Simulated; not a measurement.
# S8Ge2Hg2Cu4, PBE: a self-consistent calculation at fixed positions

Program: an electronic-structure code (development build), plane waves with its own PAW datasets. The cell is a slab in vacuum. It was generated, and needn't be a real material.

## Input

Lengths are in Å, energies in eV and positions fractional. Keys for the starting density, mixing and convergence are left out.

```yaml
crystal:
  lattice:
    - [5.553035, 0.0, 0.0]
    - [0.054705, -5.554344, 0.0]
    - [0.0, 0.0, 17.985018]
  atoms:
    - { symbol: S, position: [0.966435, 0.572524, 0.094888] }
    - { symbol: S, position: [0.479949, 0.104438, 0.406978] }
    - { symbol: S, position: [0.959152, 0.04852, 0.26056] }
    - { symbol: S, position: [0.448948, 0.530992, 0.565488] }
    - { symbol: S, position: [0.418347, 0.0197, 0.107045] }
    - { symbol: S, position: [0.919235, 0.546553, 0.39396] }
    - { symbol: S, position: [0.419608, 0.601958, 0.260014] }
    - { symbol: S, position: [0.920777, 0.090453, 0.560175] }
    - { symbol: Ge, position: [0.238646, 0.804552, 0.189629] }
    - { symbol: Ge, position: [0.69515, 0.322717, 0.48211] }
    - { symbol: Hg, position: [0.693843, 0.356804, 0.180804] }
    - { symbol: Hg, position: [0.207272, 0.827875, 0.479865] }
    - { symbol: Cu, position: [0.667949, 0.831242, 0.027973] }
    - { symbol: Cu, position: [0.195876, 0.303985, 0.340856] }
    - { symbol: Cu, position: [0.214788, 0.334917, 0.030483] }
    - { symbol: Cu, position: [0.728589, 0.808848, 0.329938] }
kpoints:
  mp_grid: { grid: [3, 3, 1], shift: [0.5, 0.5, 0.0] }
magnetization:
  spin_polarized: false
scf:
  occupations: { method: fermi_dirac }
  lower_state_search: "off"
hamiltonian:
  pseudopotentials: { kind: paw }
  xc: pbe
basis:
  ecutwfc: 420
```

## Result

- Free energy: -69933.0156 eV per cell, -4370.8135 eV per atom (its zero depends on the PAW datasets)
- Energy extrapolated to zero smearing: -69932.9381 eV per cell
- Valence electrons: 192
- k-points at the start of the run: 5
- Spin: not polarised

Electrons near each atom are the smooth valence density's integral over a sphere (radii in Å: S 1.32, Ge 1.40, Hg 1.40, Cu 1.40). The spheres may overlap, only waves up to 11 Å⁻¹ are summed, and the values aren't ionic charges.

| Atom | Electrons |
|---|---|
| S 1 | 5.32 |
| S 2 | 5.48 |
| S 3 | 5.34 |
| S 4 | 5.12 |
| S 5 | 5.45 |
| S 6 | 5.48 |
| S 7 | 5.67 |
| S 8 | 5.17 |
| Ge 9 | 13.46 |
| Ge 10 | 13.16 |
| Hg 11 | 18.57 |
| Hg 12 | 18.53 |
| Cu 13 | 18.23 |
| Cu 14 | 18.63 |
| Cu 15 | 18.24 |
| Cu 16 | 18.76 |

Long-wave Fourier components of the smooth valence density, as its integral over the cell times exp(-iG·r), in electrons:

| h k l | d, Å | Re | Im |
|---|---|---|---|
| 0 0 1 | 17.985 | -13.9 | -94.8 |
| 0 0 2 | 8.992 | 29.6 | -3.49 |
| 0 0 3 | 5.995 | 6.75 | -20.4 |
| 0 1 0 | 5.554 | -3.98 | 1.99 |
| 1 0 0 | 5.553 | -5.73 | -2.02 |
| 0 1 1 | 5.307 | -3.32 | 3.83 |
| 0 1 -1 | 5.307 | -6.11 | -4.16 |
| 1 0 1 | 5.306 | -5.63 | 4.62 |
| 1 0 -1 | 5.306 | -9.78 | 1.46 |
| 0 1 2 | 4.726 | 2.57 | 5.45 |
| 0 1 -2 | 4.726 | 5.18 | -5.45 |
| 1 0 2 | 4.725 | -0.40 | 0.49 |
| 1 0 -2 | 4.725 | -4.83 | -16.7 |
| 0 0 4 | 4.496 | 23.4 | -20.6 |

This state isn't known to be the ground state.
